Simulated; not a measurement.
# YLaNi2P2O2, r2SCAN: a self-consistent calculation at fixed positions

Program: an electronic-structure code (development build), plane waves with its own PAW datasets. The cell is a crystal's, with a point defect. It was generated, and needn't be a real material.

## Input

Lengths are in Å, energies in eV and positions fractional. Keys for the starting density, mixing and convergence are left out.

```yaml
crystal:
  lattice:
    - [3.858861, -0.012633, -0.084347]
    - [-0.012633, 3.951404, -0.064628]
    - [-0.183456, -0.140565, 8.722753]
  atoms:
    - { symbol: "Y", position: [0.256174, 0.228493, 0.65802] }
    - { symbol: La, position: [0.733465, 0.748555, 0.330725] }
    - { symbol: Ni, position: [0.685486, 0.21376, 0.000411] }
    - { symbol: Ni, position: [0.268659, 0.730495, 0.00987] }
    - { symbol: P, position: [0.23039, 0.240532, 0.180037] }
    - { symbol: P, position: [0.810459, 0.772128, 0.822648] }
    - { symbol: O, position: [0.743208, 0.216279, 0.481493] }
    - { symbol: O, position: [0.227639, 0.741523, 0.508269] }
kpoints:
  mp_grid: { grid: [5, 5, 2], shift: [0.0, 0.5, 0.0] }
magnetization:
  spin_polarized: false
scf:
  occupations: { method: fermi_dirac }
  lower_state_search: "off"
hamiltonian:
  pseudopotentials: { kind: paw }
  xc: r2scan
total_charge: 1
basis:
  ecutwfc: 500
```

## Result

- Free energy: -24489.0852 eV per cell, -3061.1356 eV per atom (its zero depends on the PAW datasets)
- Energy extrapolated to zero smearing: -24488.9909 eV per cell
- Valence electrons: 79
- k-points at the start of the run: 26
- Spin: not polarised

Electrons near each atom are the smooth valence density's integral over a sphere (radii in Å: Y 1.40, La 1.40, Ni 1.38, P 1.39, O 0.95). The spheres may overlap, only waves up to 11 Å⁻¹ are summed, and the values aren't ionic charges.

| Atom | Electrons |
|---|---|
| Y 1 | 8.69 |
| La 2 | 8.22 |
| Ni 3 | 17.46 |
| Ni 4 | 17.47 |
| P 5 | 4.43 |
| P 6 | 4.31 |
| O 7 | 5.64 |
| O 8 | 5.62 |

Long-wave Fourier components of the smooth valence density, as its integral over the cell times exp(-iG·r), in electrons:

| h k l | d, Å | Re | Im |
|---|---|---|---|
| 0 0 1 | 8.713 | 16.7 | -1.67 |
| 0 0 2 | 4.357 | 31.5 | -2.42 |
| 0 1 0 | 3.950 | 3.82 | -0.43 |
| 1 0 0 | 3.856 | -6.70 | -2.17 |
| 0 1 -1 | 3.642 | -4.95 | 0.05 |
| 1 0 -1 | 3.584 | -12.6 | -1.24 |
| 0 1 1 | 3.554 | 5.93 | 1.84 |
| 1 0 1 | 3.471 | -1.56 | 0.75 |
| 0 1 -2 | 2.975 | 9.22 | 0.45 |
| 1 0 -2 | 2.951 | 6.93 | -1.18 |
| 0 0 3 | 2.904 | 23.4 | -2.29 |
| 0 1 2 | 2.880 | -5.42 | 0.26 |
| 1 0 2 | 2.828 | -19.3 | -0.52 |
| 1 -1 0 | 2.770 | -23.1 | 0.40 |

This state isn't known to be the ground state.
